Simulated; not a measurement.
# B2K2O4, r2SCAN: a self-consistent calculation at fixed positions

Program: an electronic-structure code (development build), plane waves with its own PAW datasets. The cell is a known structure type with other elements put in, at an estimated volume. It was generated, and needn't be a real material.

## Input

Lengths are in Å, energies in eV and positions fractional. Keys for the starting density, mixing and convergence are left out.

```yaml
crystal:
  lattice:
    - [0.0, 3.740354, 3.740354]
    - [3.740354, 0.0, 3.740354]
    - [3.740354, 3.740354, 0.0]
  atoms:
    - { symbol: B, position: [0.125, 0.125, 0.125] }
    - { symbol: B, position: [0.875, 0.875, 0.875] }
    - { symbol: K, position: [0.375, 0.375, 0.375] }
    - { symbol: K, position: [0.625, 0.625, 0.625] }
    - { symbol: O, position: [0.0, 0.0, 0.0] }
    - { symbol: O, position: [0.5, 0.0, 0.0] }
    - { symbol: O, position: [0.0, 0.0, 0.5] }
    - { symbol: O, position: [0.0, 0.5, 0.0] }
kpoints:
  mp_grid: { grid: [4, 4, 4], shift: [0.0, 0.0, 0.0] }
magnetization:
  spin_polarized: false
scf:
  occupations: { method: fermi_dirac }
  lower_state_search: "off"
hamiltonian:
  pseudopotentials: { kind: paw }
  xc: r2scan
basis:
  ecutwfc: 500
```

## Result

- Free energy: -5677.5072 eV per cell, -709.6884 eV per atom (its zero depends on the PAW datasets)
- Energy extrapolated to zero smearing: -5677.5072 eV per cell
- Valence electrons: 48
- k-points at the start of the run: 8
- Spin: not polarised

Electrons near each atom are the smooth valence density's integral over a sphere (radii in Å: B 1.15, K 1.40, O 0.95). The spheres may overlap, only waves up to 11 Å⁻¹ are summed, and the values aren't ionic charges.

| Atom | Electrons |
|---|---|
| B 1 | 3.35 |
| B 2 | 3.35 |
| K 3 | 7.82 |
| K 4 | 7.82 |
| O 5 | 5.78 |
| O 6 | 5.78 |
| O 7 | 5.78 |
| O 8 | 5.78 |

Long-wave Fourier components of the smooth valence density, as the integral over the cell of the density times exp(-iG·r), in electrons:

| h k l | d, Å | Re | Im |
|---|---|---|---|
| 0 0 1 | 4.319 | 3.97 | 0.00 |
| 0 1 0 | 4.319 | 3.97 | 0.00 |
| 1 0 0 | 4.319 | 3.97 | 0.00 |
| 1 1 1 | 4.319 | -3.97 | 0.00 |
| 0 1 -1 | 2.645 | 10.3 | 0.00 |
| 1 0 -1 | 2.645 | 10.3 | 0.00 |
| 1 1 2 | 2.645 | -10.3 | 0.00 |
| 1 2 1 | 2.645 | -10.3 | 0.00 |
| 1 -1 0 | 2.645 | 10.3 | 0.00 |
| 2 1 1 | 2.645 | -10.3 | 0.00 |
| 0 1 2 | 2.256 | 11.5 | 0.00 |
| 0 2 1 | 2.256 | 11.5 | 0.00 |
| 1 0 2 | 2.256 | 11.5 | 0.00 |
| 1 1 -1 | 2.256 | -11.5 | 0.00 |

This state isn't known to be the ground state.
